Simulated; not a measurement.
# Ge8O16, PBE +U: a self-consistent calculation at fixed positions

Program: an electronic-structure code (development build), plane waves with its own PAW datasets. The cell is a crystal's, with a point defect. It was generated, and needn't be a real material.

## Input

Lengths are in Å, energies in eV and positions fractional. Keys for the starting density, mixing and convergence are left out.

```yaml
crystal:
  lattice:
    - [4.44915751, 4.44915751, 0.0]
    - [-4.44915751, 4.44915751, 0.0]
    - [0.0, 0.0, 5.87288792]
  atoms:
    - { symbol: Ge, position: [0.0, 0.012198719, 0.015559591] }
    - { symbol: Ge, position: [0.0, 0.012198719, 0.484440409] }
    - { symbol: Ge, position: [0.5, 0.5, 0.0] }
    - { symbol: Ge, position: [0.5, 0.5, 0.5] }
    - { symbol: Ge, position: [0.5, 0.0, 0.25] }
    - { symbol: Ge, position: [0.5, 0.0, 0.75] }
    - { symbol: Ge, position: [0.0, 0.5, 0.25] }
    - { symbol: Ge, position: [0.0, 0.481033529, 0.75] }
    - { symbol: O, position: [0.304, 0.0, 0.0] }
    - { symbol: O, position: [0.304, 0.0, 0.5] }
    - { symbol: O, position: [0.804, 0.5, 0.0] }
    - { symbol: O, position: [0.804, 0.5, 0.5] }
    - { symbol: O, position: [0.696, 0.0, 0.0] }
    - { symbol: O, position: [0.696, 0.0, 0.5] }
    - { symbol: O, position: [0.196, 0.5, 0.0] }
    - { symbol: O, position: [0.196, 0.5, 0.5] }
    - { symbol: O, position: [0.5, 0.696, 0.25] }
    - { symbol: O, position: [0.5, 0.696, 0.75] }
    - { symbol: O, position: [0.0, 0.196, 0.25] }
    - { symbol: O, position: [0.0, 0.196, 0.75] }
    - { symbol: O, position: [0.5, 0.304, 0.25] }
    - { symbol: O, position: [0.5, 0.304, 0.75] }
    - { symbol: O, position: [0.0, 0.804, 0.25] }
    - { symbol: O, position: [0.0, 0.804, 0.75], spin: 1.0 }
kpoints:
  mp_grid: { grid: [3, 3, 3], shift: [0.5, 0.5, 0.0] }
magnetization:
  spin_polarized: true
scf:
  occupations: { method: fermi_dirac }
hamiltonian:
  pseudopotentials: { kind: paw }
  xc: pbe
  hubbard:
    projectors: all-electron-ortho-atomic
    sites: [{ species: O, l: p, u_eff: 7.84 }]
basis:
  ecutwfc: 420
total_charge: 1
```

## Result

- Free energy: -43398.5934 eV per cell, -1808.2747 eV per atom (its zero depends on the PAW datasets)
- Energy extrapolated to zero smearing: -43398.5934 eV per cell
- Valence electrons: 207
- k-points at the start of the run: 8
- Spin: collinear

Electrons near each atom are the smooth valence density's integral over a sphere (radii in Å: Ge 1.40, O 0.95). The spheres may overlap, only waves up to 11 Å⁻¹ are summed, and the values aren't ionic charges. The spin moments are the program's own, from other spheres that don't overlap.

| Atom | Electrons | Spin moment, μB |
|---|---|---|
| Ge 1 | 14.09 | 0.00 |
| Ge 2 | 14.09 | 0.00 |
| Ge 3 | 13.97 | 0.00 |
| Ge 4 | 13.97 | 0.00 |
| Ge 5 | 13.96 | 0.00 |
| Ge 6 | 13.98 | 0.00 |
| Ge 7 | 13.97 | 0.00 |
| Ge 8 | 14.08 | 0.00 |
| O 9 | 5.86 | 0.01 |
| O 10 | 5.86 | 0.01 |
| O 11 | 5.86 | 0.00 |
| O 12 | 5.86 | 0.00 |
| O 13 | 5.86 | 0.01 |
| O 14 | 5.86 | 0.01 |
| O 15 | 5.86 | 0.00 |
| O 16 | 5.86 | 0.00 |
| O 17 | 5.86 | 0.00 |
| O 18 | 5.86 | 0.00 |
| O 19 | 5.97 | 0.00 |
| O 20 | 5.90 | 0.00 |
| O 21 | 5.87 | 0.00 |
| O 22 | 5.87 | 0.00 |
| O 23 | 5.87 | 0.00 |
| O 24 | 5.52 | 0.84 |

Long-wave Fourier components of the smooth valence density, as its integral over the cell times exp(-iG·r), in electrons:

| h k l | d, Å | Re | Im |
|---|---|---|---|
| 0 1 0 | 6.292 | -0.12 | -3.49 |
| 1 0 0 | 6.292 | -0.30 | 0.00 |
| 0 0 1 | 5.873 | 0.00 | -2.58 |
| 1 1 0 | 4.449 | -0.08 | -3.21 |
| 1 -1 0 | 4.449 | -0.08 | 3.21 |
| 0 1 1 | 4.293 | 1.46 | -2.17 |
| 0 1 -1 | 4.293 | -1.46 | 2.17 |
| 1 0 1 | 4.293 | 0.00 | -2.39 |
| 1 0 -1 | 4.293 | 0.00 | 2.39 |
| 1 1 1 | 3.546 | 1.32 | -2.02 |
| 1 1 -1 | 3.546 | -1.32 | 2.02 |
| 1 -1 1 | 3.546 | -1.32 | -2.02 |
| 1 -1 -1 | 3.546 | 1.32 | 2.02 |
| 0 2 0 | 3.146 | 84.5 | -0.87 |

This state isn't known to be the ground state.
